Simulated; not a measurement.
# O6WBa2Ni, PBE: a self-consistent calculation at fixed positions

Program: an electronic-structure code (development build), plane waves with its own PAW datasets. The cell is disordered. It was generated, and needn't be a real material.

## Input

Lengths are in Å, energies in eV and positions fractional. Keys for the starting density, mixing and convergence are left out.

```yaml
crystal:
  lattice:
    - [6.045819, 0.299445, 0.275177]
    - [-0.291857, 4.343671, -0.163959]
    - [0.202491, -0.404127, 5.680182]
  atoms:
    - { symbol: O, position: [0.704246, 0.464994, 0.833947] }
    - { symbol: O, position: [0.41827, 0.268181, 0.845033] }
    - { symbol: O, position: [0.341999, 0.544372, 0.682661] }
    - { symbol: O, position: [0.180001, 0.195942, 0.711607] }
    - { symbol: O, position: [0.657957, 0.649331, 0.127187] }
    - { symbol: O, position: [0.398467, 0.646094, 0.043077] }
    - { symbol: W, position: [0.943242, 0.312438, 0.087707] }
    - { symbol: Ba, position: [0.407079, 0.182991, 0.292167] }
    - { symbol: Ba, position: [0.874023, 0.86666, 0.49909] }
    - { symbol: Ni, position: [0.125758, 0.796233, 0.910472] }
kpoints:
  mp_grid: { grid: [3, 4, 3], shift: [0.0, 0.0, 0.5] }
magnetization:
  spin_polarized: false
scf:
  occupations: { method: fermi_dirac }
  lower_state_search: "off"
hamiltonian:
  pseudopotentials: { kind: paw }
  xc: pbe
basis:
  ecutwfc: 420
```

## Result

- Free energy: -31508.7441 eV per cell, -3150.8744 eV per atom (its zero depends on the PAW datasets)
- Energy extrapolated to zero smearing: -31508.5800 eV per cell
- Valence electrons: 88
- k-points at the start of the run: 19
- Spin: not polarised

Electrons near each atom are the smooth valence density's integral over a sphere (radii in Å: O 0.95, W 1.40, Ba 1.40, Ni 1.38). The spheres may overlap, only waves up to 11 Å⁻¹ are summed, and the values aren't ionic charges.

| Atom | Electrons |
|---|---|
| O 1 | 5.42 |
| O 2 | 5.41 |
| O 3 | 5.49 |
| O 4 | 5.52 |
| O 5 | 5.52 |
| O 6 | 5.53 |
| W 7 | 12.16 |
| Ba 8 | 7.52 |
| Ba 9 | 7.47 |
| Ni 10 | 17.77 |

Long-wave Fourier components of the smooth valence density, as its integral over the cell times exp(-iG·r), in electrons:

| h k l | d, Å | Re | Im |
|---|---|---|---|
| 1 0 0 | 6.041 | 7.16 | -12.2 |
| 0 0 1 | 5.647 | 26.1 | 10.1 |
| 0 1 0 | 4.330 | -8.20 | 3.38 |
| 1 0 1 | 4.290 | 19.0 | -2.35 |
| 1 0 -1 | 3.978 | -7.13 | -8.44 |
| 0 1 -1 | 3.633 | -4.66 | 8.84 |
| 1 -1 0 | 3.537 | 6.40 | -10.1 |
| 1 1 0 | 3.501 | 12.1 | -0.74 |
| 0 1 1 | 3.268 | -11.0 | 5.04 |
| 1 -1 1 | 3.196 | -1.57 | -3.09 |
| 1 1 -1 | 3.037 | 21.5 | -18.7 |
| 2 0 0 | 3.021 | 0.46 | 0.12 |
| 1 1 1 | 2.918 | 5.17 | 1.21 |
| 1 -1 -1 | 2.832 | -18.8 | -9.35 |

This state isn't known to be the ground state.
